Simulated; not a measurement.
# Ru2F4, PBE with spin-orbit coupling: a self-consistent calculation at fixed positions

Program: an electronic-structure code (development build), plane waves with its own PAW datasets. The cell is a known structure type with other elements put in, then strained and with its atoms displaced. It was generated, and needn't be a real material.

## Input

Lengths are in Å, energies in eV and positions fractional. Keys for the starting density, mixing and convergence are left out.

```yaml
crystal:
  lattice:
    - [4.933419, 0.027257, 0.139856]
    - [0.027257, 4.613971, -0.051284]
    - [0.09275, -0.034011, 3.234658]
  atoms:
    - { symbol: Ru, position: [0.989222, 0.000897, 0.002794], spin: 2, spin_axis: [0.02866, -0.01051, 0.99953] }
    - { symbol: Ru, position: [0.45893, 0.518781, 0.514333], spin: 2, spin_axis: [0.02866, -0.01051, 0.99953] }
    - { symbol: F, position: [0.296934, 0.270735, 0.98696] }
    - { symbol: F, position: [0.212959, 0.823819, 0.449122] }
    - { symbol: F, position: [0.714788, 0.684578, 0.957709] }
    - { symbol: F, position: [0.796557, 0.233652, 0.464757] }
kpoints:
  mp_grid: { grid: [4, 4, 6], shift: [0.5, 0.5, 0.0] }
magnetization:
  noncollinear: true
  spin_orbit: true
scf:
  occupations: { method: fermi_dirac }
hamiltonian:
  pseudopotentials: { kind: paw_fr }
  xc: pbe
basis:
  ecutwfc: 420
```

## Result

- Free energy: -14987.3209 eV per cell, -2497.8868 eV per atom (its zero depends on the PAW datasets)
- Energy extrapolated to zero smearing: -14987.2734 eV per cell
- Valence electrons: 60
- k-points at the start of the run: 96
- Spin: spinor wavefunctions, with every site's spin moment under 0.01 μB

Electrons near each atom are the smooth valence density's integral over a sphere (radii in Å: Ru 1.40, F 0.96). The spheres may overlap, only waves up to 11 Å⁻¹ are summed, and the values aren't ionic charges.

| Atom | Electrons |
|---|---|
| Ru 1 | 15.25 |
| Ru 2 | 15.24 |
| F 3 | 6.75 |
| F 4 | 6.80 |
| F 5 | 6.72 |
| F 6 | 6.72 |

Long-wave Fourier components of the smooth valence density, as its integral over the cell times exp(-iG·r), in electrons:

| h k l | d, Å | Re | Im |
|---|---|---|---|
| 1 0 0 | 4.927 | 0.46 | -2.36 |
| 0 1 0 | 4.613 | 0.20 | 0.29 |
| 1 1 0 | 3.388 | 22.3 | -1.28 |
| 1 -1 0 | 3.347 | 21.8 | 1.16 |
| 0 0 1 | 3.230 | 0.26 | -0.31 |
| 1 0 1 | 2.775 | 11.3 | 0.71 |
| 0 1 -1 | 2.674 | 12.6 | 1.40 |
| 1 0 -1 | 2.633 | 12.8 | 4.59 |
| 0 1 1 | 2.619 | 11.0 | -3.22 |
| 2 0 0 | 2.464 | -1.80 | 6.13 |
| 1 -1 1 | 2.391 | 16.6 | 1.37 |
| 1 1 1 | 2.365 | -16.4 | -2.68 |
| 1 1 -1 | 2.312 | -16.1 | 3.72 |
| 0 2 0 | 2.307 | -0.23 | -1.25 |

This state isn't known to be the ground state.
